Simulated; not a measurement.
# Zn2GaCuS4, PBE +U: a self-consistent calculation at fixed positions

Program: an electronic-structure code (development build), plane waves with its own PAW datasets. The cell is disordered. It was generated, and needn't be a real material.

## Input

Lengths are in Å, energies in eV and positions fractional. Keys for the starting density, mixing and convergence are left out.

```yaml
crystal:
  lattice:
    - [5.453451, -0.148303, -0.010384]
    - [0.512886, 5.473595, 0.382107]
    - [-0.068673, -0.443282, 5.208365]
  atoms:
    - { symbol: Zn, position: [0.655549, 0.679496, 0.5503] }
    - { symbol: Zn, position: [0.214277, 0.461021, 0.420293] }
    - { symbol: Ga, position: [0.352709, 0.014559, 0.121401] }
    - { symbol: Cu, position: [0.994415, 0.404703, 0.916455] }
    - { symbol: S, position: [0.055471, 0.945494, 0.52277] }
    - { symbol: S, position: [0.836765, 0.871666, 0.081136] }
    - { symbol: S, position: [0.496541, 0.523215, 0.005406] }
    - { symbol: S, position: [0.612047, 0.151714, 0.708949] }
kpoints:
  mp_grid: { grid: [4, 4, 4], shift: [0.0, 0.5, 0.0] }
magnetization:
  spin_polarized: true
scf:
  occupations: { method: methfessel_paxton, width: 0.1338 }
hamiltonian:
  pseudopotentials: { kind: paw }
  xc: pbe
  hubbard:
    projectors: all-electron-ortho-atomic
    sites: [{ species: Cu, l: d, u_eff: 5.82 }]
basis:
  ecutwfc: 420
```

## Result

- Free energy: -20650.6747 eV per cell, -2581.3343 eV per atom (its zero depends on the PAW datasets)
- Energy extrapolated to zero smearing: -20650.6743 eV per cell
- Valence electrons: 80
- k-points at the start of the run: 32
- Spin: collinear, with every site's spin moment under 0.01 μB

Electrons near each atom are the smooth valence density's integral over a sphere (radii in Å: Zn 1.40, Ga 1.40, Cu 1.40, S 1.32). The spheres may overlap, only waves up to 11 Å⁻¹ are summed, and the values aren't ionic charges.

| Atom | Electrons |
|---|---|
| Zn 1 | 10.90 |
| Zn 2 | 10.88 |
| Ga 3 | 11.67 |
| Cu 4 | 18.08 |
| S 5 | 5.03 |
| S 6 | 5.05 |
| S 7 | 5.09 |
| S 8 | 5.07 |

Eigenvalues of the Hubbard occupation matrices (spin up; spin down):

- Cu 4 3d: 0.99 0.99 0.99 0.99 1.00; 0.99 0.99 0.99 0.99 1.00

Long-wave Fourier components of the smooth valence density, as its integral over the cell times exp(-iG·r), in electrons:

| h k l | d, Å | Re | Im |
|---|---|---|---|
| 0 1 0 | 5.498 | -12.0 | -2.08 |
| 1 0 0 | 5.443 | 5.57 | -4.72 |
| 0 0 1 | 5.227 | 6.87 | 1.78 |
| 1 1 0 | 4.002 | -22.3 | -10.0 |
| 0 1 -1 | 3.818 | -1.58 | -3.12 |
| 1 0 -1 | 3.792 | 21.2 | -8.17 |
| 0 1 1 | 3.759 | 6.38 | -21.1 |
| 1 0 1 | 3.748 | -5.02 | 5.09 |
| 1 -1 0 | 3.747 | -3.18 | 8.91 |
| 1 1 -1 | 3.208 | -12.3 | -10.7 |
| 1 1 1 | 3.147 | -3.69 | -11.3 |
| 1 -1 1 | 3.049 | -23.3 | -8.63 |
| 1 -1 -1 | 3.042 | -14.3 | -0.68 |
| 0 2 0 | 2.749 | 18.4 | 9.80 |

This state isn't known to be the ground state.
